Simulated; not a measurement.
# Yb4Se4, PBE +U: a self-consistent calculation at fixed positions

Program: an electronic-structure code (development build), plane waves with its own PAW datasets. The cell is strained, with displaced atoms. It was generated, and needn't be a real material.

## Input

Lengths are in Å, energies in eV and positions fractional. Keys for the starting density, mixing and convergence are left out.

```yaml
crystal:
  lattice:
    - [-2.993827, 5.934722, 3.005084]
    - [2.94327, -2.950182, 5.925254]
    - [3.024347, 2.992349, -0.019455]
  atoms:
    - { symbol: Yb, position: [0.250057, 0.392249, 0.912256] }
    - { symbol: Yb, position: [0.255731, 0.911484, 0.341045] }
    - { symbol: Yb, position: [0.775223, 0.12916, 0.620466] }
    - { symbol: Yb, position: [0.788207, 0.607517, 0.101113] }
    - { symbol: Se, position: [0.032045, 0.965117, 0.968783] }
    - { symbol: Se, position: [0.988077, 0.482106, 0.506319] }
    - { symbol: Se, position: [0.462352, 0.764676, 0.770053] }
    - { symbol: Se, position: [0.509142, 0.287613, 0.184729] }
kpoints:
  mp_grid: { grid: [3, 3, 5], shift: [0.5, 0.0, 0.5] }
magnetization:
  spin_polarized: true
scf:
  occupations: { method: cold, width: 0.0281 }
hamiltonian:
  pseudopotentials: { kind: paw }
  xc: pbe
  hubbard:
    projectors: all-electron-ortho-atomic
    sites: [{ species: Yb, l: f, u: 6.58, j: 0.73 }]
basis:
  ecutwfc: 420
```

## Result

- Free energy: -77069.1803 eV per cell, -9633.6475 eV per atom (its zero depends on the PAW datasets)
- Energy extrapolated to zero smearing: -77069.1803 eV per cell
- Valence electrons: 160
- k-points at the start of the run: 23
- Spin: collinear, with every site's spin moment under 0.01 μB

Electrons near each atom are the smooth valence density's integral over a sphere (radii in Å: Yb 1.40, Se 1.40). The spheres may overlap, only waves up to 11 Å⁻¹ are summed, and the values aren't ionic charges.

| Atom | Electrons |
|---|---|
| Yb 1 | 22.15 |
| Yb 2 | 22.21 |
| Yb 3 | 22.09 |
| Yb 4 | 22.15 |
| Se 5 | 15.21 |
| Se 6 | 15.23 |
| Se 7 | 15.11 |
| Se 8 | 15.18 |

Long-wave Fourier components of the smooth valence density, as its integral over the cell times exp(-iG·r), in electrons:

| h k l | d, Å | Re | Im |
|---|---|---|---|
| 0 1 0 | 7.142 | -2.87 | -2.41 |
| 1 0 0 | 6.907 | 7.88 | -5.41 |
| 1 -1 0 | 5.441 | -5.74 | -9.21 |
| 1 1 0 | 4.596 | 4.19 | -5.43 |
| 0 0 1 | 4.082 | 14.0 | -0.27 |
| 1 0 1 | 4.050 | -9.21 | -6.02 |
| 0 1 1 | 3.616 | -11.7 | 6.79 |
| 1 -1 1 | 3.605 | -8.43 | -14.1 |
| 0 2 0 | 3.571 | 15.0 | 13.9 |
| 0 1 -1 | 3.476 | -24.3 | 2.40 |
| 2 0 0 | 3.454 | -23.1 | 16.3 |
| 1 1 1 | 3.446 | -22.8 | 15.3 |
| 1 -2 0 | 3.414 | -24.1 | -0.57 |
| 2 -1 0 | 3.336 | 3.94 | -11.1 |

This state isn't known to be the ground state.
